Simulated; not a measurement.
# OAsCa3, PBE with spin-orbit coupling: a self-consistent calculation at fixed positions

Program: an electronic-structure code (development build), plane waves with its own PAW datasets. The cell is a known structure type with other elements put in, at an estimated volume. It was generated, and needn't be a real material.

## Input

Lengths are in Å, energies in eV and positions fractional. Keys for the starting density, mixing and convergence are left out.

```yaml
crystal:
  lattice:
    - [4.769641, 0.0, 0.0]
    - [0.0, 4.769641, 0.0]
    - [0.0, 0.0, 4.769641]
  atoms:
    - { symbol: O, position: [0.5, 0.5, 0.5] }
    - { symbol: As, position: [0.0, 0.0, 0.0] }
    - { symbol: Ca, position: [0.0, 0.5, 0.5] }
    - { symbol: Ca, position: [0.5, 0.0, 0.5] }
    - { symbol: Ca, position: [0.5, 0.5, 0.0] }
kpoints:
  mp_grid: { grid: [4, 4, 4], shift: [0.5, 0.5, 0.5] }
magnetization:
  noncollinear: true
  spin_orbit: true
scf:
  occupations: { method: fermi_dirac }
hamiltonian:
  pseudopotentials: { kind: paw_fr }
  xc: pbe
basis:
  ecutwfc: 420
```

## Result

- Free energy: -10879.8764 eV per cell, -2175.9753 eV per atom (its zero depends on the PAW datasets)
- Energy extrapolated to zero smearing: -10879.8261 eV per cell
- Valence electrons: 51
- k-points at the start of the run: 4
- Spin: spinor wavefunctions, with every site's spin moment under 0.01 μB

Electrons near each atom are the smooth valence density's integral over a sphere (radii in Å: O 0.95, As 1.40, Ca 1.40). The spheres may overlap, only waves up to 11 Å⁻¹ are summed, and the values aren't ionic charges.

| Atom | Electrons |
|---|---|
| O 1 | 5.66 |
| As 2 | 13.94 |
| Ca 3 | 8.54 |
| Ca 4 | 8.54 |
| Ca 5 | 8.54 |

Long-wave Fourier components of the smooth valence density, as its integral over the cell times exp(-iG·r), in electrons:

| h k l | d, Å | Re | Im |
|---|---|---|---|
| 0 0 1 | 4.770 | -0.27 | 0.00 |
| 0 1 0 | 4.770 | -0.27 | 0.00 |
| 1 0 0 | 4.770 | -0.27 | 0.00 |
| 0 1 1 | 3.373 | 9.55 | 0.00 |
| 0 1 -1 | 3.373 | 9.55 | 0.00 |
| 1 0 1 | 3.373 | 9.55 | 0.00 |
| 1 0 -1 | 3.373 | 9.55 | 0.00 |
| 1 1 0 | 3.373 | 9.55 | 0.00 |
| 1 -1 0 | 3.373 | 9.55 | 0.00 |
| 1 1 1 | 2.754 | 20.8 | 0.00 |
| 1 1 -1 | 2.754 | 20.8 | 0.00 |
| 1 -1 1 | 2.754 | 20.8 | 0.00 |
| 1 -1 -1 | 2.754 | 20.8 | 0.00 |
| 0 0 2 | 2.385 | 25.8 | 0.00 |

This state isn't known to be the ground state.
